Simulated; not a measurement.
# Mn2W2O8, PBE: a self-consistent calculation at fixed positions

Program: an electronic-structure code (development build), plane waves with its own PAW datasets. The cell is a slab in vacuum. It was generated, and needn't be a real material.

## Input

Lengths are in Å, energies in eV and positions fractional. Keys for the starting density, mixing and convergence are left out.

```yaml
crystal:
  lattice:
    - [4.949812, 0.0, 0.0]
    - [0.012548, -5.703133, 0.0]
    - [0.0, 0.0, 20.70397786]
  atoms:
    - { symbol: Mn, position: [0.244638, 0.684739, 0.41054913] }
    - { symbol: Mn, position: [0.763787, 0.317998, 0.41134617] }
    - { symbol: W, position: [0.234931, 0.170326, 0.53124407] }
    - { symbol: W, position: [0.756832, 0.811747, 0.53044948] }
    - { symbol: O, position: [0.915435, 0.098382, 0.57687444] }
    - { symbol: O, position: [0.552716, 0.096799, 0.4802245] }
    - { symbol: O, position: [0.040795, 0.892742, 0.47967873] }
    - { symbol: O, position: [0.411107, 0.880141, 0.57902653] }
    - { symbol: O, position: [0.384279, 0.351723, 0.58945088] }
    - { symbol: O, position: [0.099826, 0.380757, 0.47346475] }
    - { symbol: O, position: [0.604716, 0.60731, 0.4673038] }
    - { symbol: O, position: [0.870243, 0.603196, 0.58876397] }
kpoints:
  mp_grid: { grid: [4, 3, 1], shift: [0.5, 0.0, 0.0] }
magnetization:
  spin_polarized: false
scf:
  occupations: { method: fermi_dirac }
  lower_state_search: "off"
hamiltonian:
  pseudopotentials: { kind: paw }
  xc: pbe
efield:
  axis: 3
  dipole_correction: true
basis:
  ecutwfc: 420
```

## Result

- Free energy: -33096.2926 eV per cell, -2758.0244 eV per atom (its zero depends on the PAW datasets)
- Energy extrapolated to zero smearing: -33095.9593 eV per cell
- Valence electrons: 106
- k-points at the start of the run: 6
- Spin: not polarised

Electrons near each atom are the smooth valence density's integral over a sphere (radii in Å: Mn 1.40, W 1.40, O 0.95). The spheres may overlap, only waves up to 11 Å⁻¹ are summed, and the values aren't ionic charges.

| Atom | Electrons |
|---|---|
| Mn 1 | 13.90 |
| Mn 2 | 13.94 |
| W 3 | 13.71 |
| W 4 | 13.50 |
| O 5 | 5.69 |
| O 6 | 5.71 |
| O 7 | 5.83 |
| O 8 | 5.57 |
| O 9 | 5.62 |
| O 10 | 5.71 |
| O 11 | 5.64 |
| O 12 | 5.58 |

Long-wave Fourier components of the smooth valence density, as its integral over the cell times exp(-iG·r), in electrons:

| h k l | d, Å | Re | Im |
|---|---|---|---|
| 0 0 1 | 20.704 | -96.3 | -2.01 |
| 0 0 2 | 10.352 | 70.5 | 2.72 |
| 0 0 3 | 6.901 | -37.2 | -1.68 |
| 0 1 0 | 5.703 | -0.01 | 0.07 |
| 0 1 1 | 5.498 | -1.24 | 7.81 |
| 0 1 -1 | 5.498 | -2.15 | -7.98 |
| 0 0 4 | 5.176 | 6.13 | -0.50 |
| 0 1 2 | 4.995 | 5.27 | -13.7 |
| 0 1 -2 | 4.995 | 6.72 | 13.9 |
| 1 0 0 | 4.950 | 2.90 | 0.74 |
| 1 0 1 | 4.814 | -2.62 | -1.39 |
| 1 0 -1 | 4.814 | -2.81 | -0.10 |
| 1 0 2 | 4.466 | 1.99 | 1.67 |
| 1 0 -2 | 4.466 | 2.43 | -0.21 |

This state isn't known to be the ground state.
